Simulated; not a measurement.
# ZrCs2Br6, a composed functional: a self-consistent calculation at fixed positions

Program: an electronic-structure code (development build), plane waves with its own PAW datasets. The cell is a known structure type with other elements put in, then strained and with its atoms displaced. It was generated, and needn't be a real material.

## Input

Lengths are in Å, energies in eV and positions fractional. Keys for the starting density, mixing and convergence are left out.

```yaml
crystal:
  lattice:
    - [0.141494, 5.658543, 5.722002]
    - [5.372482, 0.280146, 5.58335]
    - [5.449397, 5.596805, 0.203232]
  atoms:
    - { symbol: Zr, position: [0.989599, 0.012654, 0.999238] }
    - { symbol: Cs, position: [0.233797, 0.261124, 0.231719] }
    - { symbol: Cs, position: [0.763706, 0.760921, 0.732031] }
    - { symbol: Br, position: [0.747958, 0.252774, 0.212647] }
    - { symbol: Br, position: [0.262728, 0.729395, 0.254791] }
    - { symbol: Br, position: [0.23215, 0.800629, 0.737219] }
    - { symbol: Br, position: [0.794473, 0.261067, 0.700788] }
    - { symbol: Br, position: [0.228614, 0.258644, 0.767578] }
    - { symbol: Br, position: [0.767805, 0.788489, 0.207452] }
kpoints:
  mp_grid: { grid: [3, 3, 3], shift: [0.5, 0.0, 0.5] }
magnetization:
  spin_polarized: false
scf:
  occupations: { method: cold, width: 0.0446 }
  lower_state_search: "off"
hamiltonian:
  pseudopotentials: { kind: paw }
  xc:
    exchange: { pbe: { weight: 1.0, kappa: 0.886, mu: 0.2007 } }
    correlation: lda
basis:
  ecutwfc: 420
```

## Result

- Free energy: -32550.0439 eV per cell, -3616.6715 eV per atom (its zero depends on the PAW datasets)
- Energy extrapolated to zero smearing: -32550.0439 eV per cell
- Valence electrons: 72
- k-points at the start of the run: 14
- Spin: not polarised

Electrons near each atom are the smooth valence density's integral over a sphere (radii in Å: Zr 1.40, Cs 1.40, Br 1.40). The spheres may overlap, only waves up to 11 Å⁻¹ are summed, and the values aren't ionic charges.

| Atom | Electrons |
|---|---|
| Zr 1 | 10.00 |
| Cs 2 | 6.70 |
| Cs 3 | 6.70 |
| Br 4 | 6.22 |
| Br 5 | 6.09 |
| Br 6 | 6.18 |
| Br 7 | 6.14 |
| Br 8 | 6.15 |
| Br 9 | 6.20 |

Long-wave Fourier components of the smooth valence density, as the integral over the cell of the density times exp(-iG·r), in electrons:

| h k l | d, Å | Re | Im |
|---|---|---|---|
| 1 1 1 | 6.539 | 11.3 | -0.09 |
| 1 0 0 | 6.314 | 14.1 | 0.34 |
| 0 0 1 | 6.231 | 10.8 | 0.20 |
| 0 1 0 | 6.111 | 11.2 | -1.25 |
| 1 1 0 | 5.543 | 7.77 | -0.67 |
| 1 0 1 | 5.476 | 7.44 | 2.92 |
| 0 1 1 | 5.337 | 7.79 | -0.06 |
| 2 1 1 | 4.021 | 8.24 | 4.03 |
| 1 1 2 | 3.901 | 8.34 | -1.16 |
| 1 2 1 | 3.864 | 8.62 | 1.96 |
| 1 0 -1 | 3.825 | 7.68 | -1.66 |
| 0 1 -1 | 3.781 | 8.02 | -2.16 |
| 1 -1 0 | 3.748 | 8.05 | 2.90 |
| 2 2 1 | 3.408 | 9.85 | -0.11 |

This state isn't known to be the ground state.
